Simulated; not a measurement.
# Cl8Sn4, PBE: a self-consistent calculation at fixed positions

Program: an electronic-structure code (development build), plane waves with its own PAW datasets. The cell is strained, with displaced atoms. It was generated, and needn't be a real material.

## Input

Lengths are in Å, energies in eV and positions fractional. Keys for the starting density, mixing and convergence are left out.

```yaml
crystal:
  lattice:
    - [7.879026, -0.014161, -0.098757]
    - [-0.01673, 9.432661, 0.128995]
    - [-0.056139, 0.062067, 4.460058]
  atoms:
    - { symbol: Cl, position: [0.011029, 0.811571, 0.237893] }
    - { symbol: Cl, position: [0.985833, 0.150351, 0.703737] }
    - { symbol: Cl, position: [0.493676, 0.631003, 0.267025] }
    - { symbol: Cl, position: [0.483257, 0.33636, 0.751636] }
    - { symbol: Cl, position: [0.656596, 0.084314, 0.261269] }
    - { symbol: Cl, position: [0.347679, 0.941532, 0.788192] }
    - { symbol: Cl, position: [0.155588, 0.39804, 0.252996] }
    - { symbol: Cl, position: [0.838863, 0.583982, 0.761341] }
    - { symbol: Sn, position: [0.246718, 0.085018, 0.247908] }
    - { symbol: Sn, position: [0.777369, 0.928567, 0.730086] }
    - { symbol: Sn, position: [0.725518, 0.409259, 0.267882] }
    - { symbol: Sn, position: [0.266469, 0.567488, 0.74018] }
kpoints:
  mp_grid: { grid: [3, 2, 4], shift: [0.0, 0.0, 0.5] }
magnetization:
  spin_polarized: false
scf:
  occupations: { method: fermi_dirac }
  lower_state_search: "off"
hamiltonian:
  pseudopotentials: { kind: paw }
  xc: pbe
basis:
  ecutwfc: 420
```

## Result

- Free energy: -32744.3075 eV per cell, -2728.6923 eV per atom (its zero depends on the PAW datasets)
- Energy extrapolated to zero smearing: -32744.3075 eV per cell
- Valence electrons: 112
- k-points at the start of the run: 12
- Spin: not polarised

Electrons near each atom are the smooth valence density's integral over a sphere (radii in Å: Cl 1.28, Sn 1.40). The spheres may overlap, only waves up to 11 Å⁻¹ are summed, and the values aren't ionic charges.

| Atom | Electrons |
|---|---|
| Cl 1 | 6.14 |
| Cl 2 | 6.18 |
| Cl 3 | 6.18 |
| Cl 4 | 6.18 |
| Cl 5 | 6.20 |
| Cl 6 | 6.20 |
| Cl 7 | 6.18 |
| Cl 8 | 6.16 |
| Sn 9 | 11.87 |
| Sn 10 | 11.89 |
| Sn 11 | 11.85 |
| Sn 12 | 11.86 |

Long-wave Fourier components of the smooth valence density, as the integral over the cell of the density times exp(-iG·r), in electrons:

| h k l | d, Å | Re | Im |
|---|---|---|---|
| 0 1 0 | 9.430 | -0.57 | -4.20 |
| 1 0 0 | 7.877 | -1.00 | -0.82 |
| 1 -1 0 | 6.054 | 6.74 | -1.56 |
| 1 1 0 | 6.036 | 5.26 | 3.84 |
| 0 2 0 | 4.715 | 25.6 | -1.83 |
| 0 0 1 | 4.458 | -3.40 | -0.35 |
| 0 1 1 | 4.074 | -11.6 | 2.87 |
| 1 -2 0 | 4.051 | 14.2 | -1.59 |
| 1 2 0 | 4.040 | -21.9 | -0.12 |
| 0 1 -1 | 3.988 | 12.8 | 0.42 |
| 2 0 0 | 3.939 | -26.2 | 3.43 |
| 1 0 -1 | 3.922 | -0.13 | -4.27 |
| 1 0 1 | 3.839 | -1.52 | -1.23 |
| 1 -1 -1 | 3.655 | 18.9 | -5.46 |

This state isn't known to be the ground state.
